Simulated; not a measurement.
# Ru2As4H2, PBE: a self-consistent calculation at fixed positions

Program: an electronic-structure code (development build), plane waves with its own PAW datasets. The cell is a known structure type with other elements put in, then strained and with its atoms displaced. It was generated, and needn't be a real material.

## Input

Lengths are in Å, energies in eV and positions fractional. Keys for the starting density, mixing and convergence are left out.

```yaml
crystal:
  lattice:
    - [1.792182, 3.128987, 0.037967]
    - [-1.775359, 3.119275, 0.001468]
    - [0.112565, 0.070218, 11.118711]
  atoms:
    - { symbol: Ru, position: [0.999554, 0.000574, 0.002429] }
    - { symbol: Ru, position: [0.9973, 0.986638, 0.504961] }
    - { symbol: As, position: [0.318844, 0.337892, 0.103944] }
    - { symbol: As, position: [0.660352, 0.662841, 0.607608] }
    - { symbol: As, position: [0.319072, 0.31891, 0.392486] }
    - { symbol: As, position: [0.658866, 0.656827, 0.896074] }
    - { symbol: H, position: [0.340596, 0.331598, 0.250946] }
    - { symbol: H, position: [0.671655, 0.661485, 0.752066] }
kpoints:
  mp_grid: { grid: [6, 6, 2], shift: [0.0, 0.0, 0.5] }
magnetization:
  spin_polarized: false
scf:
  occupations: { method: fermi_dirac }
  lower_state_search: "off"
hamiltonian:
  pseudopotentials: { kind: paw }
  xc: pbe
basis:
  ecutwfc: 420
```

## Result

- Free energy: -31211.4068 eV per cell, -3901.4259 eV per atom (its zero depends on the PAW datasets)
- Energy extrapolated to zero smearing: -31211.3348 eV per cell
- Valence electrons: 94
- k-points at the start of the run: 36
- Spin: not polarised

Electrons near each atom are the smooth valence density's integral over a sphere (radii in Å: Ru 1.40, As 1.40, H 0.66). The spheres may overlap, only waves up to 11 Å⁻¹ are summed, and the values aren't ionic charges.

| Atom | Electrons |
|---|---|
| Ru 1 | 15.80 |
| Ru 2 | 15.72 |
| As 3 | 14.56 |
| As 4 | 14.55 |
| As 5 | 14.45 |
| As 6 | 14.52 |
| H 7 | 0.77 |
| H 8 | 0.77 |

Long-wave Fourier components of the smooth valence density, as its integral over the cell times exp(-iG·r), in electrons:

| h k l | d, Å | Re | Im |
|---|---|---|---|
| 0 0 1 | 11.116 | 0.42 | 0.25 |
| 0 0 2 | 5.558 | 38.2 | -1.25 |
| 0 0 3 | 3.705 | 1.43 | 0.54 |
| 1 1 0 | 3.124 | -1.52 | -1.22 |
| 1 0 0 | 3.105 | -0.19 | -1.11 |
| 0 1 0 | 3.091 | -1.29 | 0.06 |
| 1 1 1 | 3.017 | 23.2 | 1.71 |
| 1 0 1 | 3.009 | -23.0 | -1.44 |
| 1 1 -1 | 2.998 | -21.1 | -2.94 |
| 0 1 -1 | 2.987 | 21.2 | 0.11 |
| 1 0 -1 | 2.972 | 22.4 | 1.06 |
| 0 1 1 | 2.969 | -23.5 | -1.23 |
| 0 0 4 | 2.779 | -14.7 | -1.69 |
| 1 0 2 | 2.739 | 14.2 | -1.07 |

This state isn't known to be the ground state.
